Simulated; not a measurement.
# YSi2Rh2, r2SCAN: a self-consistent calculation at fixed positions

Program: an electronic-structure code (development build), plane waves with its own PAW datasets. The cell is a known structure type with other elements put in, at an estimated volume. It was generated, and needn't be a real material.

## Input

Lengths are in Å, energies in eV and positions fractional. Keys for the starting density, mixing and convergence are left out.

```yaml
crystal:
  lattice:
    - [0.0, 4.068658, 0.0]
    - [4.068658, 0.0, 0.0]
    - [2.034329, 2.034329, -4.798309]
  atoms:
    - { symbol: "Y", position: [0.0, 0.0, 0.0] }
    - { symbol: Si, position: [0.375, 0.375, 0.25] }
    - { symbol: Si, position: [0.625, 0.625, 0.75] }
    - { symbol: Rh, position: [0.75, 0.25, 0.5] }
    - { symbol: Rh, position: [0.25, 0.75, 0.5] }
kpoints:
  mp_grid: { grid: [5, 5, 4], shift: [0.5, 0.5, 0.5] }
magnetization:
  spin_polarized: false
scf:
  occupations: { method: fermi_dirac }
  lower_state_search: "off"
hamiltonian:
  pseudopotentials: { kind: paw }
  xc: r2scan
basis:
  ecutwfc: 500
```

## Result

- Free energy: -17974.3500 eV per cell, -3594.8700 eV per atom (its zero depends on the PAW datasets)
- Energy extrapolated to zero smearing: -17974.3092 eV per cell
- Valence electrons: 53
- k-points at the start of the run: 30
- Spin: not polarised

Electrons near each atom are the smooth valence density's integral over a sphere (radii in Å: Y 1.40, Si 1.40, Rh 1.40). The spheres may overlap, only waves up to 11 Å⁻¹ are summed, and the values aren't ionic charges.

| Atom | Electrons |
|---|---|
| Y 1 | 8.87 |
| Si 2 | 4.03 |
| Si 3 | 4.03 |
| Rh 4 | 16.70 |
| Rh 5 | 16.70 |

Long-wave Fourier components of the smooth valence density, as its integral over the cell times exp(-iG·r), in electrons:

| h k l | d, Å | Re | Im |
|---|---|---|---|
| 0 0 1 | 4.798 | -20.2 | 0.00 |
| 0 1 0 | 3.746 | 4.01 | 0.00 |
| 0 1 1 | 3.746 | 4.01 | 0.00 |
| 1 0 0 | 3.746 | 4.01 | 0.00 |
| 1 0 1 | 3.746 | 4.01 | 0.00 |
| 1 1 1 | 2.877 | -13.9 | 0.00 |
| 1 -1 0 | 2.877 | -13.9 | 0.00 |
| 0 1 2 | 2.515 | 4.93 | 0.00 |
| 0 1 -1 | 2.515 | 4.93 | 0.00 |
| 1 0 2 | 2.515 | 4.93 | 0.00 |
| 1 0 -1 | 2.515 | 4.93 | 0.00 |
| 1 1 0 | 2.467 | 21.7 | 0.00 |
| 1 1 2 | 2.467 | 21.7 | 0.00 |
| 1 -1 1 | 2.467 | 21.7 | 0.00 |

This state isn't known to be the ground state.
